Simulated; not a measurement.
# Li2PSO6, r2SCAN: a self-consistent calculation at fixed positions

Program: an electronic-structure code (development build), plane waves with its own PAW datasets. The cell is a known structure type with other elements put in, at an estimated volume. It was generated, and needn't be a real material.

## Input

Lengths are in Å, energies in eV and positions fractional. Keys for the starting density, mixing and convergence are left out.

```yaml
crystal:
  lattice:
    - [2.407292, 4.16955, 0.0]
    - [-2.407292, 4.16955, 0.0]
    - [0.0, -2.7797, 4.604819]
  atoms:
    - { symbol: Li, position: [0.30167, 0.30167, 0.90501] }
    - { symbol: Li, position: [0.03233, 0.03233, 0.09699] }
    - { symbol: P, position: [0.50701, 0.50701, 0.52103] }
    - { symbol: S, position: [0.82695, 0.82695, 0.48085] }
    - { symbol: O, position: [0.873, 0.617, 0.725] }
    - { symbol: O, position: [0.235, 0.873, 0.725] }
    - { symbol: O, position: [0.617, 0.235, 0.725] }
    - { symbol: O, position: [0.103, 0.455, 0.275] }
    - { symbol: O, position: [0.717, 0.103, 0.275] }
    - { symbol: O, position: [0.455, 0.717, 0.275] }
kpoints:
  mp_grid: { grid: [5, 5, 4], shift: [0.5, 0.5, 0.0] }
magnetization:
  spin_polarized: false
scf:
  occupations: { method: fermi_dirac }
  lower_state_search: "off"
hamiltonian:
  pseudopotentials: { kind: paw }
  xc: r2scan
basis:
  ecutwfc: 500
```

## Result

- Free energy: -5485.4152 eV per cell, -548.5415 eV per atom (its zero depends on the PAW datasets)
- Energy extrapolated to zero smearing: -5485.3523 eV per cell
- Valence electrons: 53
- k-points at the start of the run: 51
- Spin: not polarised

Electrons near each atom are the smooth valence density's integral over a sphere (radii in Å: Li 1.40, P 1.39, S 1.32, O 0.95). The spheres may overlap, only waves up to 11 Å⁻¹ are summed, and the values aren't ionic charges.

| Atom | Electrons |
|---|---|
| Li 1 | 3.43 |
| Li 2 | 3.47 |
| P 3 | 6.49 |
| S 4 | 6.34 |
| O 5 | 5.75 |
| O 6 | 5.75 |
| O 7 | 5.75 |
| O 8 | 5.74 |
| O 9 | 5.74 |
| O 10 | 5.74 |

Long-wave Fourier components of the smooth valence density, as its integral over the cell times exp(-iG·r), in electrons:

| h k l | d, Å | Re | Im |
|---|---|---|---|
| 0 0 1 | 4.605 | -7.83 | -0.10 |
| 1 1 -1 | 3.992 | -1.05 | -3.03 |
| 0 1 0 | 3.992 | -1.05 | 3.03 |
| 1 0 0 | 3.992 | -1.05 | 3.03 |
| 1 1 0 | 3.570 | 2.26 | 4.98 |
| 0 1 -1 | 3.570 | 2.26 | -4.98 |
| 1 0 -1 | 3.570 | 2.26 | -4.98 |
| 0 1 1 | 2.660 | 1.08 | -3.41 |
| 1 0 1 | 2.660 | 1.08 | -3.41 |
| 1 1 -2 | 2.660 | 1.08 | 3.41 |
| 1 2 -1 | 2.407 | -5.23 | 0.07 |
| 2 1 -1 | 2.407 | -5.23 | -0.07 |
| 1 -1 0 | 2.407 | -5.23 | 0.07 |
| 0 1 -2 | 2.303 | 0.16 | 0.95 |

This state isn't known to be the ground state.
